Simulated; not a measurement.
# PdTiO2, a composed functional: a self-consistent calculation at fixed positions

Program: an electronic-structure code (development build), plane waves with its own PAW datasets. The cell is a known structure type with other elements put in, at an estimated volume. It was generated, and needn't be a real material.

## Input

Lengths are in Å, energies in eV and positions fractional. Keys for the starting density, mixing and convergence are left out.

```yaml
crystal:
  lattice:
    - [1.486977, 2.575517, 0.0]
    - [-1.486977, 2.575517, 0.0]
    - [0.0, -1.717011, 6.230146]
  atoms:
    - { symbol: Pd, position: [0.0, 0.0, 0.0], spin: 1.0 }
    - { symbol: Ti, position: [0.5, 0.5, 0.5], spin: -1.0 }
    - { symbol: O, position: [0.11215, 0.11215, 0.33645], spin: 0.0 }
    - { symbol: O, position: [0.88785, 0.88785, 0.66355], spin: 0.0 }
kpoints:
  mp_grid: { grid: [7, 7, 3], shift: [0, 0, 0] }
magnetization:
  spin_polarized: true
scf:
  occupations: { method: gaussian, width: 0.2537 }
hamiltonian:
  pseudopotentials: { kind: paw }
  xc:
    exchange: pbe
    correlation: pbe
    exx: { coeff: 0.376, omega: 0.19 }
basis:
  ecutwfc: 420
```

## Result

- Free energy: -10613.2780 eV per cell, -2653.3195 eV per atom (its zero depends on the PAW datasets)
- Energy extrapolated to zero smearing: -10613.2755 eV per cell
- Valence electrons: 42
- k-points at the start of the run: 44
- Spin: collinear
- Total spin moment of the cell: about 0.0 μB

Electrons near each atom are the smooth valence density's integral over a sphere (radii in Å: Pd 1.40, Ti 1.40, O 0.95). The spheres may overlap, only waves up to 11 Å⁻¹ are summed, and the values aren't ionic charges. The spin moments are the program's own, from other spheres that don't overlap.

| Atom | Electrons | Spin moment, μB |
|---|---|---|
| Pd 1 | 17.23 | 0.53 |
| Ti 2 | 11.78 | -0.42 |
| O 3 | 5.85 | 0.03 |
| O 4 | 5.85 | 0.03 |

Long-wave Fourier components of the smooth valence density, as its integral over the cell times exp(-iG·r), in electrons:

| h k l | d, Å | Re | Im |
|---|---|---|---|
| 0 0 1 | 6.230 | 0.04 | 0.00 |
| 0 0 2 | 3.115 | 15.2 | 0.00 |
| 0 1 0 | 2.551 | 9.87 | 0.00 |
| 1 0 0 | 2.551 | 9.87 | 0.00 |
| 1 1 -1 | 2.551 | 9.87 | 0.00 |
| 0 1 -1 | 2.483 | 17.1 | 0.00 |
| 1 0 -1 | 2.483 | 17.1 | 0.00 |
| 1 1 0 | 2.483 | 17.1 | 0.00 |
| 0 1 1 | 2.256 | 7.55 | 0.00 |
| 1 0 1 | 2.256 | 7.55 | 0.00 |
| 1 1 -2 | 2.256 | 7.55 | 0.00 |
| 0 1 -2 | 2.121 | -3.12 | 0.00 |
| 1 0 -2 | 2.121 | -3.12 | 0.00 |
| 1 1 1 | 2.121 | -3.11 | 0.00 |

This state isn't known to be the ground state.
